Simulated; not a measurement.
# Be2Pd2, PBE: a self-consistent calculation at fixed positions

Program: an electronic-structure code (development build), plane waves with its own PAW datasets. The cell is a known structure type with other elements put in, at an estimated volume. It was generated, and needn't be a real material.

## Input

Lengths are in Å, energies in eV and positions fractional. Keys for the starting density, mixing and convergence are left out.

```yaml
crystal:
  lattice:
    - [1.5008125, 2.59948022, 0.0]
    - [-1.5008125, 2.59948022, 0.0]
    - [0.0, 0.0, 4.87173343]
  atoms:
    - { symbol: Be, position: [0.33333, 0.33334, 0.0] }
    - { symbol: Be, position: [0.66666, 0.66667, 0.5] }
    - { symbol: Pd, position: [0.33333, 0.33334, 0.3779], spin: 1, spin_axis: [0.44642, 0.1449, 0.88302] }
    - { symbol: Pd, position: [0.66666, 0.66667, 0.8779], spin: 1, spin_axis: [0.14574, -0.96802, -0.20418] }
kpoints:
  mp_grid: { grid: [7, 7, 4], shift: [0.0, 0.0, 0.0] }
magnetization:
  noncollinear: true
  spin_orbit: false
scf:
  occupations: { method: fermi_dirac, width: 0.0146 }
hamiltonian:
  pseudopotentials: { kind: paw }
  xc: pbe
basis:
  ecutwfc: 420
```

## Result

- Free energy: -14124.1870 eV per cell, -3531.0467 eV per atom (its zero depends on the PAW datasets)
- Energy extrapolated to zero smearing: -14124.1863 eV per cell
- Valence electrons: 40
- k-points at the start of the run: 24
- Spin: spinor wavefunctions, with every site's spin moment under 0.01 μB

Electrons near each atom are the smooth valence density's integral over a sphere (radii in Å: Be 1.31, Pd 1.40). The spheres may overlap, only waves up to 11 Å⁻¹ are summed, and the values aren't ionic charges.

| Atom | Electrons |
|---|---|
| Be 1 | 6.00 |
| Be 2 | 6.00 |
| Pd 3 | 18.25 |
| Pd 4 | 18.25 |

Long-wave Fourier components of the smooth valence density, as its integral over the cell times exp(-iG·r), in electrons:

| h k l | d, Å | Re | Im |
|---|---|---|---|
| 0 1 0 | 2.599 | -10.7 | 0.00 |
| 1 0 0 | 2.599 | -10.7 | 0.00 |
| 1 1 0 | 2.599 | -10.7 | 0.00 |
| 0 0 2 | 2.436 | 1.46 | 19.1 |
| 0 1 1 | 2.293 | -10.7 | 10.6 |
| 0 1 -1 | 2.293 | 10.7 | 10.6 |
| 1 0 1 | 2.293 | -10.7 | 10.6 |
| 1 0 -1 | 2.293 | 10.7 | 10.6 |
| 1 1 1 | 2.293 | 10.7 | -10.6 |
| 1 1 -1 | 2.293 | -10.7 | -10.6 |
| 0 1 2 | 1.777 | -0.22 | -6.11 |
| 0 1 -2 | 1.777 | -0.22 | 6.11 |
| 1 0 2 | 1.777 | -0.22 | -6.11 |
| 1 0 -2 | 1.777 | -0.22 | 6.11 |

This state isn't known to be the ground state.
